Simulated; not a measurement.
# La2CuC2O6, revPBE +U: a self-consistent calculation at fixed positions

Program: an electronic-structure code (development build), plane waves with its own PAW datasets. The cell is a known structure type with other elements put in, at an estimated volume. It was generated, and needn't be a real material.

## Input

Lengths are in Å, energies in eV and positions fractional. Keys for the starting density, mixing and convergence are left out.

```yaml
crystal:
  lattice:
    - [2.56030684, 4.43457945, 0.0]
    - [-2.56030684, 4.43457945, 0.0]
    - [0.0, -2.95638268, 5.66725453]
  atoms:
    - { symbol: La, position: [0.20144, 0.20144, 0.60432] }
    - { symbol: La, position: [0.79856, 0.79856, 0.39568] }
    - { symbol: Cu, position: [0.0, 0.0, 0.0], spin: 1.0 }
    - { symbol: C, position: [0.59049, 0.59049, 0.77147] }
    - { symbol: C, position: [0.40951, 0.40951, 0.22853] }
    - { symbol: O, position: [0.79945, 0.29894, 0.76823] }
    - { symbol: O, position: [0.66984, 0.79945, 0.76823] }
    - { symbol: O, position: [0.29894, 0.66984, 0.76823] }
    - { symbol: O, position: [0.20055, 0.70106, 0.23177] }
    - { symbol: O, position: [0.33016, 0.20055, 0.23177] }
    - { symbol: O, position: [0.70106, 0.33016, 0.23177] }
kpoints:
  mp_grid: { grid: [4, 4, 3], shift: [0.0, 0.0, 0.0] }
magnetization:
  spin_polarized: true
scf:
  occupations: { method: fermi_dirac }
hamiltonian:
  pseudopotentials: { kind: paw }
  xc: revpbe
  hubbard:
    projectors: all-electron-ortho-atomic
    sites: [{ species: Cu, l: d, u: 3.3, j: 0.5 }]
basis:
  ecutwfc: 420
```

## Result

- Free energy: -23057.0199 eV per cell, -2096.0927 eV per atom (its zero depends on the PAW datasets)
- Energy extrapolated to zero smearing: -23056.9446 eV per cell
- Valence electrons: 85
- k-points at the start of the run: 26
- Spin: collinear
- Total spin moment of the cell: about 2.6 μB

Electrons near each atom are the smooth valence density's integral over a sphere (radii in Å: La 1.40, Cu 1.40, C 1.06, O 0.95). The spheres may overlap, only waves up to 11 Å⁻¹ are summed, and the values aren't ionic charges. The spin moments are the program's own, from other spheres that don't overlap.

| Atom | Electrons | Spin moment, μB |
|---|---|---|
| La 1 | 8.49 | 0.33 |
| La 2 | 8.49 | 0.33 |
| Cu 3 | 18.62 | 0.01 |
| C 4 | 5.57 | 0.13 |
| C 5 | 5.57 | 0.13 |
| O 6 | 5.94 | 0.01 |
| O 7 | 5.94 | 0.01 |
| O 8 | 5.94 | 0.01 |
| O 9 | 5.94 | 0.01 |
| O 10 | 5.94 | 0.01 |
| O 11 | 5.94 | 0.01 |

Eigenvalues of the Hubbard occupation matrices (spin up; spin down):

- Cu 3 3d: 0.98 0.98 0.99 0.99 0.99; 0.98 0.98 0.99 0.99 0.99

Long-wave Fourier components of the smooth valence density, as its integral over the cell times exp(-iG·r), in electrons:

| h k l | d, Å | Re | Im |
|---|---|---|---|
| 0 0 1 | 5.667 | 9.41 | 0.00 |
| 1 0 0 | 4.291 | 10.7 | 0.00 |
| 0 1 0 | 4.291 | 10.7 | 0.00 |
| 1 1 -1 | 4.291 | 10.7 | 0.00 |
| 1 0 -1 | 3.932 | 16.9 | 0.00 |
| 0 1 -1 | 3.932 | 16.9 | 0.00 |
| 1 1 0 | 3.932 | 16.9 | 0.00 |
| 1 0 1 | 3.068 | 6.55 | 0.00 |
| 0 1 1 | 3.068 | 6.55 | 0.00 |
| 1 1 -2 | 3.068 | 6.55 | 0.00 |
| 0 0 2 | 2.834 | -12.4 | 0.00 |
| 1 0 -2 | 2.698 | 29.7 | 0.00 |
| 0 1 -2 | 2.698 | 29.7 | 0.00 |
| 1 1 1 | 2.698 | 29.7 | 0.00 |

This state isn't known to be the ground state.
